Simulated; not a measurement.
# Y2BaNiO5, r2SCAN +U: a self-consistent calculation at fixed positions

Program: an electronic-structure code (development build), plane waves with its own PAW datasets. The cell matches entry 1001501 of the Crystallography Open Database, at 1.040 times its volume per atom.

## Input

Lengths are in Å, energies in eV and positions fractional. Keys for the starting density, mixing and convergence are left out.

```yaml
crystal:
  lattice:
    - [-1.90484853, 2.91907905, 5.74443549]
    - [1.90484853, -2.91907905, 5.74443549]
    - [1.90484853, 2.91907905, -5.74443549]
  atoms:
    - { symbol: "Y", position: [0.7022, 0.2022, 0.5] }
    - { symbol: "Y", position: [0.2978, 0.7978, 0.5] }
    - { symbol: Ba, position: [0.0, 0.0, 0.0] }
    - { symbol: Ni, position: [0.5, 0.5, 0.0] }
    - { symbol: O, position: [0.1103, 0.3504, 0.7599] }
    - { symbol: O, position: [0.5905, 0.3504, 0.2401] }
    - { symbol: O, position: [0.8897, 0.6496, 0.2401] }
    - { symbol: O, position: [0.4095, 0.6496, 0.7599] }
    - { symbol: O, position: [0.5, 0.0, 0.5] }
kpoints:
  mp_grid: { grid: [4, 5, 6], shift: [0.0, 0.5, 0.5] }
magnetization:
  spin_polarized: true
scf:
  occupations: { method: fermi_dirac }
hamiltonian:
  pseudopotentials: { kind: paw }
  xc: r2scan
  hubbard:
    projectors: all-electron-ortho-atomic
    sites: [{ species: Ni, l: d, u: 2.21, j: 0.68 }]
basis:
  ecutwfc: 500
```

## Result

- Free energy: -22386.4515 eV per cell, -2487.3835 eV per atom (its zero depends on the PAW datasets)
- Energy extrapolated to zero smearing: -22386.4515 eV per cell
- Valence electrons: 80
- k-points at the start of the run: 60
- Spin: collinear
- Total spin moment of the cell: about 2.0 μB

Electrons near each atom are the smooth valence density's integral over a sphere (radii in Å: Y 1.40, Ba 1.40, Ni 1.38, O 0.95). The spheres may overlap, only waves up to 11 Å⁻¹ are summed, and the values aren't ionic charges. The spin moments are the program's own, from other spheres that don't overlap.

| Atom | Electrons | Spin moment, μB |
|---|---|---|
| Y 1 | 8.93 | 0.01 |
| Y 2 | 8.93 | 0.01 |
| Ba 3 | 7.33 | 0.00 |
| Ni 4 | 17.77 | 1.64 |
| O 5 | 5.70 | 0.05 |
| O 6 | 5.70 | 0.05 |
| O 7 | 5.70 | 0.05 |
| O 8 | 5.70 | 0.05 |
| O 9 | 5.83 | 0.05 |

Eigenvalues of the Hubbard occupation matrices (spin up; spin down):

- Ni 4 3d: 0.99 0.99 0.99 1.00 1.00; 0.14 0.18 0.99 0.99 1.00

Long-wave Fourier components of the smooth valence density, as its integral over the cell times exp(-iG·r), in electrons:

| h k l | d, Å | Re | Im |
|---|---|---|---|
| 1 1 -1 | 5.744 | 8.13 | 0.00 |
| 0 1 -1 | 5.205 | -20.7 | 0.00 |
| 1 0 0 | 5.205 | -20.7 | 0.00 |
| 0 1 0 | 3.616 | -13.1 | 0.00 |
| 1 0 -1 | 3.616 | -13.1 | 0.00 |
| 1 2 -2 | 3.202 | -4.76 | 0.00 |
| 2 1 -1 | 3.202 | -4.76 | 0.00 |
| 0 0 1 | 3.191 | 2.66 | 0.00 |
| 1 -1 0 | 3.191 | 2.65 | 0.00 |
| 1 -1 1 | 2.919 | 13.3 | 0.00 |
| 2 2 -2 | 2.872 | 9.90 | 0.00 |
| 0 2 -1 | 2.789 | 19.3 | 0.00 |
| 1 1 0 | 2.789 | 19.3 | 0.00 |
| 1 1 -2 | 2.789 | 19.3 | 0.00 |

This state isn't known to be the ground state.
